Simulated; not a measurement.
# F2S2Er2, PBE: a self-consistent calculation at fixed positions

Program: an electronic-structure code (development build), plane waves with its own PAW datasets. The cell is a known structure type with other elements put in, then strained and with its atoms displaced. It was generated, and needn't be a real material.

## Input

Lengths are in Å, energies in eV and positions fractional. Keys for the starting density, mixing and convergence are left out.

```yaml
crystal:
  lattice:
    - [3.696061, -0.017382, -0.002485]
    - [-0.017382, 3.647092, 0.000376]
    - [-0.004502, 0.000681, 6.683593]
  atoms:
    - { symbol: F, position: [0.75431, 0.244715, 0.998807] }
    - { symbol: F, position: [0.255195, 0.73346, 0.992511] }
    - { symbol: S, position: [0.260325, 0.24986, 0.650987] }
    - { symbol: S, position: [0.754703, 0.746679, 0.345583] }
    - { symbol: Er, position: [0.244734, 0.255266, 0.227802] }
    - { symbol: Er, position: [0.761879, 0.726736, 0.781379] }
kpoints:
  mp_grid: { grid: [5, 5, 3], shift: [0.5, 0.5, 0.0] }
magnetization:
  spin_polarized: false
scf:
  occupations: { method: cold, width: 0.0158 }
  lower_state_search: "off"
hamiltonian:
  pseudopotentials: { kind: paw }
  xc: pbe
basis:
  ecutwfc: 420
```

## Result

- Free energy: -27602.2530 eV per cell, -4600.3755 eV per atom (its zero depends on the PAW datasets)
- Energy extrapolated to zero smearing: -27602.2529 eV per cell
- Valence electrons: 70
- k-points at the start of the run: 38
- Spin: not polarised

Electrons near each atom are the smooth valence density's integral over a sphere (radii in Å: F 0.96, S 1.32, Er 1.40). The spheres may overlap, only waves up to 11 Å⁻¹ are summed, and the values aren't ionic charges.

| Atom | Electrons |
|---|---|
| F 1 | 6.76 |
| F 2 | 6.76 |
| S 3 | 5.42 |
| S 4 | 5.43 |
| Er 5 | 20.04 |
| Er 6 | 20.06 |

Long-wave Fourier components of the smooth valence density, as its integral over the cell times exp(-iG·r), in electrons:

| h k l | d, Å | Re | Im |
|---|---|---|---|
| 0 0 1 | 6.684 | 14.0 | 0.11 |
| 1 0 0 | 3.696 | 1.60 | -0.03 |
| 0 1 0 | 3.647 | -3.40 | -0.20 |
| 0 0 2 | 3.342 | -20.0 | 2.27 |
| 1 0 -1 | 3.236 | 25.1 | 0.55 |
| 1 0 1 | 3.232 | -24.4 | 1.29 |
| 0 1 1 | 3.202 | -25.8 | -0.79 |
| 0 1 -1 | 3.201 | 24.1 | 2.49 |
| 1 -1 0 | 2.608 | 19.9 | -1.25 |
| 1 1 0 | 2.584 | -19.9 | -0.40 |
| 1 0 -2 | 2.480 | 9.93 | 0.05 |
| 1 0 2 | 2.477 | -12.5 | 0.84 |
| 0 1 2 | 2.464 | -10.1 | -0.19 |
| 0 1 -2 | 2.464 | 13.6 | 1.13 |

This state isn't known to be the ground state.
